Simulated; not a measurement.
# Pd2Sn2Ba3Si2Mo2PrP, r2SCAN: a self-consistent calculation at fixed positions

Program: an electronic-structure code (development build), plane waves with its own PAW datasets. The cell is a stack of two films. It was generated, and needn't be a real material.

## Input

Lengths are in Å, energies in eV and positions fractional. Keys for the starting density, mixing and convergence are left out.

```yaml
crystal:
  lattice:
    - [4.524794, 0.059725, 0.032952]
    - [-0.072213, -5.451501, -0.060897]
    - [0.11181, 0.170899, 15.467024]
  atoms:
    - { symbol: Pd, position: [0.378761, 0.65341, 0.049269] }
    - { symbol: Pd, position: [0.403119, 0.677495, 0.224667] }
    - { symbol: Sn, position: [0.415994, 0.211789, 0.623803] }
    - { symbol: Sn, position: [0.921089, 0.683938, 0.339554] }
    - { symbol: Ba, position: [0.869231, 0.157656, 0.12369] }
    - { symbol: Ba, position: [0.387166, 0.194562, 0.381256] }
    - { symbol: Ba, position: [0.92334, 0.658618, 0.575912] }
    - { symbol: Si, position: [0.418231, 0.923681, 0.911371] }
    - { symbol: Si, position: [0.453318, 0.375281, 0.890322] }
    - { symbol: Mo, position: [0.937399, 0.631486, 0.913054] }
    - { symbol: Mo, position: [0.428613, 0.610297, 0.766252] }
    - { symbol: Pr, position: [0.923932, 0.11995, 0.759336] }
    - { symbol: P, position: [0.970437, 0.626852, 0.765722] }
kpoints:
  mp_grid: { grid: [4, 4, 2], shift: [0.5, 0.5, 0.0] }
magnetization:
  spin_polarized: false
scf:
  occupations: { method: fermi_dirac, width: 0.092 }
  lower_state_search: "off"
hamiltonian:
  pseudopotentials: { kind: paw }
  xc: r2scan
basis:
  ecutwfc: 500
```

## Result

- Free energy: -62865.9697 eV per cell, -4835.8438 eV per atom (its zero depends on the PAW datasets)
- Energy extrapolated to zero smearing: -62865.7599 eV per cell
- Valence electrons: 148
- k-points at the start of the run: 16
- Spin: not polarised

Electrons near each atom are the smooth valence density's integral over a sphere (radii in Å: Pd 1.40, Sn 1.40, Ba 1.40, Si 1.40, Mo 1.40, Pr 1.40, P 1.39). The spheres may overlap, only waves up to 11 Å⁻¹ are summed, and the values aren't ionic charges.

| Atom | Electrons |
|---|---|
| Pd 1 | 17.17 |
| Pd 2 | 17.14 |
| Sn 3 | 12.34 |
| Sn 4 | 12.22 |
| Ba 5 | 7.27 |
| Ba 6 | 7.34 |
| Ba 7 | 7.40 |
| Si 8 | 3.21 |
| Si 9 | 3.50 |
| Mo 10 | 12.59 |
| Mo 11 | 13.02 |
| Pr 12 | 10.45 |
| P 13 | 5.60 |

Long-wave Fourier components of the smooth valence density, as its integral over the cell times exp(-iG·r), in electrons:

| h k l | d, Å | Re | Im |
|---|---|---|---|
| 0 0 1 | 15.463 | 14.4 | 8.89 |
| 0 0 2 | 7.731 | -22.0 | -0.70 |
| 0 1 0 | 5.449 | -27.2 | 31.1 |
| 0 1 -1 | 5.175 | -28.4 | 18.4 |
| 0 0 3 | 5.154 | 11.9 | -2.28 |
| 0 1 1 | 5.104 | 5.17 | 21.1 |
| 1 0 0 | 4.523 | -11.0 | -13.6 |
| 0 1 -2 | 4.501 | 11.9 | 1.31 |
| 0 1 2 | 4.409 | -9.82 | -9.83 |
| 1 0 1 | 4.358 | -9.36 | 2.24 |
| 1 0 -1 | 4.325 | 0.76 | -11.7 |
| 1 0 2 | 3.928 | -6.86 | 19.5 |
| 1 0 -2 | 3.881 | 13.5 | -19.2 |
| 0 0 4 | 3.866 | -1.87 | -13.7 |

This state isn't known to be the ground state.
